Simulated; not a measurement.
# Ba3Mg12Ge9, a composed functional: a self-consistent calculation at fixed positions

Program: an electronic-structure code (development build), plane waves with its own PAW datasets. The cell is a slab in vacuum. It was generated, and needn't be a real material.

## Input

Lengths are in Å, energies in eV and positions fractional. Keys for the starting density, mixing and convergence are left out.

```yaml
crystal:
  lattice:
    - [4.729269, 0.0, 0.0]
    - [0.043385, 4.674676, 0.0]
    - [0.0, 0.0, 35.285733]
  atoms:
    - { symbol: Ba, position: [0.002189, 0.007155, 0.058779] }
    - { symbol: Ba, position: [0.972886, 0.036371, 0.307947] }
    - { symbol: Ba, position: [0.963577, 0.069395, 0.558523] }
    - { symbol: Mg, position: [0.990474, 0.511676, 0.137842] }
    - { symbol: Mg, position: [0.976693, 0.537308, 0.387421] }
    - { symbol: Mg, position: [0.961362, 0.573001, 0.640172] }
    - { symbol: Mg, position: [0.485456, 0.010597, 0.137814] }
    - { symbol: Mg, position: [0.473248, 0.039733, 0.387993] }
    - { symbol: Mg, position: [0.458671, 0.064545, 0.639335] }
    - { symbol: Mg, position: [0.989508, 0.532395, 0.227425] }
    - { symbol: Mg, position: [0.979666, 0.557126, 0.479598] }
    - { symbol: Mg, position: [0.957113, 0.588687, 0.730488] }
    - { symbol: Mg, position: [0.487502, 0.022478, 0.227886] }
    - { symbol: Mg, position: [0.457008, 0.054379, 0.479691] }
    - { symbol: Mg, position: [0.450124, 0.085504, 0.730486] }
    - { symbol: Ge, position: [0.988482, 0.024482, 0.183065] }
    - { symbol: Ge, position: [0.968466, 0.050851, 0.434025] }
    - { symbol: Ge, position: [0.951828, 0.072601, 0.684158] }
    - { symbol: Ge, position: [0.496754, 0.508748, 0.096003] }
    - { symbol: Ge, position: [0.479028, 0.548089, 0.345823] }
    - { symbol: Ge, position: [0.452742, 0.560628, 0.595669] }
    - { symbol: Ge, position: [0.495987, 0.500518, 0.021357] }
    - { symbol: Ge, position: [0.481941, 0.531553, 0.270819] }
    - { symbol: Ge, position: [0.456718, 0.557202, 0.522267] }
kpoints:
  mp_grid: { grid: [4, 4, 1], shift: [0.0, 0.0, 0.0] }
magnetization:
  spin_polarized: false
scf:
  occupations: { method: fermi_dirac }
  lower_state_search: "off"
hamiltonian:
  pseudopotentials: { kind: paw }
  xc: { exchange: r2scan, correlation: pbe }
basis:
  ecutwfc: 500
```

## Result

- Free energy: -79738.2415 eV per cell, -3322.4267 eV per atom (its zero depends on the PAW datasets)
- Energy extrapolated to zero smearing: -79738.1527 eV per cell
- Valence electrons: 276
- k-points at the start of the run: 10
- Spin: not polarised

Electrons near each atom are the smooth valence density's integral over a sphere (radii in Å: Ba 1.40, Mg 1.40, Ge 1.40). The spheres may overlap, only waves up to 11 Å⁻¹ are summed, and the values aren't ionic charges.

| Atom | Electrons |
|---|---|
| Ba 1 | 7.36 |
| Ba 2 | 7.38 |
| Ba 3 | 7.38 |
| Mg 4 | 8.86 |
| Mg 5 | 8.86 |
| Mg 6 | 8.85 |
| Mg 7 | 8.86 |
| Mg 8 | 8.86 |
| Mg 9 | 8.85 |
| Mg 10 | 8.86 |
| Mg 11 | 8.86 |
| Mg 12 | 8.68 |
| Mg 13 | 8.86 |
| Mg 14 | 8.86 |
| Mg 15 | 8.67 |
| Ge 16 | 13.03 |
| Ge 17 | 13.02 |
| Ge 18 | 13.01 |
| Ge 19 | 13.02 |
| Ge 20 | 13.01 |
| Ge 21 | 12.99 |
| Ge 22 | 12.62 |
| Ge 23 | 12.99 |
| Ge 24 | 13.03 |

Long-wave Fourier components of the smooth valence density, as the integral over the cell of the density times exp(-iG·r), in electrons:

| h k l | d, Å | Re | Im |
|---|---|---|---|
| 0 0 1 | 35.286 | -60.3 | -55.4 |
| 0 0 2 | 17.643 | -6.54 | -58.2 |
| 0 0 3 | 11.762 | 13.6 | -24.0 |
| 0 0 4 | 8.821 | -0.94 | 13.7 |
| 0 0 5 | 7.057 | -8.63 | -9.43 |
| 0 0 6 | 5.881 | 0.02 | -14.5 |
| 0 0 7 | 5.041 | -0.68 | -3.07 |
| 1 0 0 | 4.729 | -16.9 | -3.28 |
| 1 0 1 | 4.687 | -6.78 | 13.8 |
| 1 0 -1 | 4.687 | -3.68 | -8.00 |
| 0 1 0 | 4.675 | -17.4 | 1.33 |
| 0 1 1 | 4.634 | -1.43 | 7.96 |
| 0 1 -1 | 4.634 | -8.77 | -12.5 |
| 1 0 2 | 4.568 | -19.2 | -3.34 |

This state isn't known to be the ground state.
